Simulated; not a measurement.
# DyBr6LiCs2, a composed functional: a self-consistent calculation at fixed positions

Program: an electronic-structure code (development build), plane waves with its own PAW datasets. The cell is a known structure type with other elements put in, then strained and with its atoms displaced. It was generated, and needn't be a real material.

## Input

Lengths are in Å, energies in eV and positions fractional. Keys for the starting density, mixing and convergence are left out.

```yaml
crystal:
  lattice:
    - [-0.176748, 7.851811, 0.080098]
    - [7.812972, -0.176748, -0.179191]
    - [3.946494, 3.780145, -5.614068]
  atoms:
    - { symbol: Dy, position: [0.975987, 0.007295, 0.030466] }
    - { symbol: Br, position: [0.249807, 0.245728, 0.5103] }
    - { symbol: Br, position: [0.736029, 0.751292, 0.518702] }
    - { symbol: Li, position: [0.477007, 0.486412, 0.0283] }
    - { symbol: Br, position: [0.238585, 0.226433, 0.032148] }
    - { symbol: Br, position: [0.246409, 0.782678, 0.985218] }
    - { symbol: Br, position: [0.722471, 0.734985, 0.055656] }
    - { symbol: Br, position: [0.784224, 0.256898, 0.995841] }
    - { symbol: Cs, position: [0.765384, 0.247581, 0.503829] }
    - { symbol: Cs, position: [0.242274, 0.770248, 0.51948] }
kpoints:
  mp_grid: { grid: [3, 3, 3], shift: [0.0, 0.5, 0.0] }
magnetization:
  spin_polarized: false
scf:
  occupations: { method: fermi_dirac }
  lower_state_search: "off"
hamiltonian:
  pseudopotentials: { kind: paw }
  xc:
    exchange: { pbe: { weight: 1.0, kappa: 0.632, mu: 0.2348 } }
    correlation: pbe
basis:
  ecutwfc: 420
```

## Result

- Free energy: -38921.2862 eV per cell, -3892.1286 eV per atom (its zero depends on the PAW datasets)
- Energy extrapolated to zero smearing: -38920.8546 eV per cell
- Valence electrons: 83
- k-points at the start of the run: 14
- Spin: not polarised

Electrons near each atom are the smooth valence density's integral over a sphere (radii in Å: Dy 1.40, Br 1.40, Li 1.40, Cs 1.40). The spheres may overlap, only waves up to 11 Å⁻¹ are summed, and the values aren't ionic charges.

| Atom | Electrons |
|---|---|
| Dy 1 | 17.98 |
| Br 2 | 6.09 |
| Br 3 | 6.12 |
| Li 4 | 2.42 |
| Br 5 | 6.15 |
| Br 6 | 6.09 |
| Br 7 | 6.11 |
| Br 8 | 6.18 |
| Cs 9 | 6.67 |
| Cs 10 | 6.67 |

Long-wave Fourier components of the smooth valence density, as its integral over the cell times exp(-iG·r), in electrons:

| h k l | d, Å | Re | Im |
|---|---|---|---|
| 0 1 1 | 6.527 | 14.2 | -3.77 |
| 1 0 0 | 6.468 | 16.2 | 1.95 |
| 1 0 1 | 6.353 | 16.9 | -0.73 |
| 0 1 0 | 6.254 | 17.4 | -1.08 |
| 1 -1 0 | 5.659 | 17.8 | 3.17 |
| 0 0 1 | 5.559 | 17.0 | -4.06 |
| 1 1 1 | 5.413 | 17.6 | -1.24 |
| 1 -1 -1 | 4.061 | 16.0 | 8.72 |
| 2 0 1 | 3.922 | 17.5 | 2.12 |
| 1 1 2 | 3.914 | 16.9 | -3.57 |
| 0 2 1 | 3.901 | 16.6 | -4.54 |
| 1 -1 1 | 3.877 | 17.1 | -3.03 |
| 1 1 0 | 3.843 | 17.0 | -2.95 |
| 1 -2 -1 | 3.437 | 11.3 | 5.80 |

This state isn't known to be the ground state.
